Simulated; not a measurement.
# Ru2Ir2Ba2, a composed functional: a self-consistent calculation at fixed positions

Program: an electronic-structure code (development build), plane waves with its own PAW datasets. The cell is a known structure type with other elements put in, at an estimated volume. It was generated, and needn't be a real material.

## Input

Lengths are in Å, energies in eV and positions fractional. Keys for the starting density, mixing and convergence are left out.

```yaml
crystal:
  lattice:
    - [4.33155131, 0.0, 0.0]
    - [-2.16577516, 3.75123739, 0.0]
    - [0.0, 0.0, 8.65027124]
  atoms:
    - { symbol: Ru, position: [0.3333, 0.6667, 0.75] }
    - { symbol: Ru, position: [0.6666, 0.3333, 0.25] }
    - { symbol: Ir, position: [0.3333, 0.6667, 0.25] }
    - { symbol: Ir, position: [0.6666, 0.3333, 0.75] }
    - { symbol: Ba, position: [0.0, 0.0, 0.0] }
    - { symbol: Ba, position: [0.0, 0.0, 0.5] }
kpoints:
  mp_grid: { grid: [5, 5, 2], shift: [0.0, 0.0, 0.5] }
magnetization:
  spin_polarized: false
scf:
  occupations: { method: fermi_dirac }
  lower_state_search: "off"
hamiltonian:
  pseudopotentials: { kind: paw }
  xc:
    exchange: { pbe: { weight: 1.0, kappa: 1.069, mu: 0.206 } }
    correlation: { pbe: { weight: 1.0, beta: 0.0851 } }
basis:
  ecutwfc: 420
```

## Result

- Free energy: -47416.3736 eV per cell, -7902.7289 eV per atom (its zero depends on the PAW datasets)
- Energy extrapolated to zero smearing: -47416.2201 eV per cell
- Valence electrons: 86
- k-points at the start of the run: 9
- Spin: not polarised

Electrons near each atom are the smooth valence density's integral over a sphere (radii in Å: Ru 1.40, Ir 1.40, Ba 1.40). The spheres may overlap, only waves up to 11 Å⁻¹ are summed, and the values aren't ionic charges.

| Atom | Electrons |
|---|---|
| Ru 1 | 15.18 |
| Ru 2 | 15.18 |
| Ir 3 | 16.00 |
| Ir 4 | 16.00 |
| Ba 5 | 7.47 |
| Ba 6 | 7.47 |

Long-wave Fourier components of the smooth valence density, as its integral over the cell times exp(-iG·r), in electrons:

| h k l | d, Å | Re | Im |
|---|---|---|---|
| 0 0 2 | 4.325 | -39.2 | 0.00 |
| 0 1 0 | 3.751 | -13.6 | 0.00 |
| 1 0 0 | 3.751 | -13.6 | -0.01 |
| 1 -1 0 | 3.751 | -13.6 | -0.01 |
| 0 1 1 | 3.442 | 0.74 | 0.00 |
| 0 1 -1 | 3.442 | -0.74 | 0.00 |
| 1 0 1 | 3.442 | -0.74 | 0.00 |
| 1 0 -1 | 3.442 | 0.74 | 0.00 |
| 1 -1 1 | 3.442 | 0.74 | 0.00 |
| 1 -1 -1 | 3.442 | -0.74 | 0.00 |
| 0 1 2 | 2.834 | 24.5 | 0.00 |
| 0 1 -2 | 2.834 | 24.5 | 0.00 |
| 1 -1 2 | 2.834 | 24.5 | 0.01 |
| 1 -1 -2 | 2.834 | 24.5 | 0.01 |

This state isn't known to be the ground state.
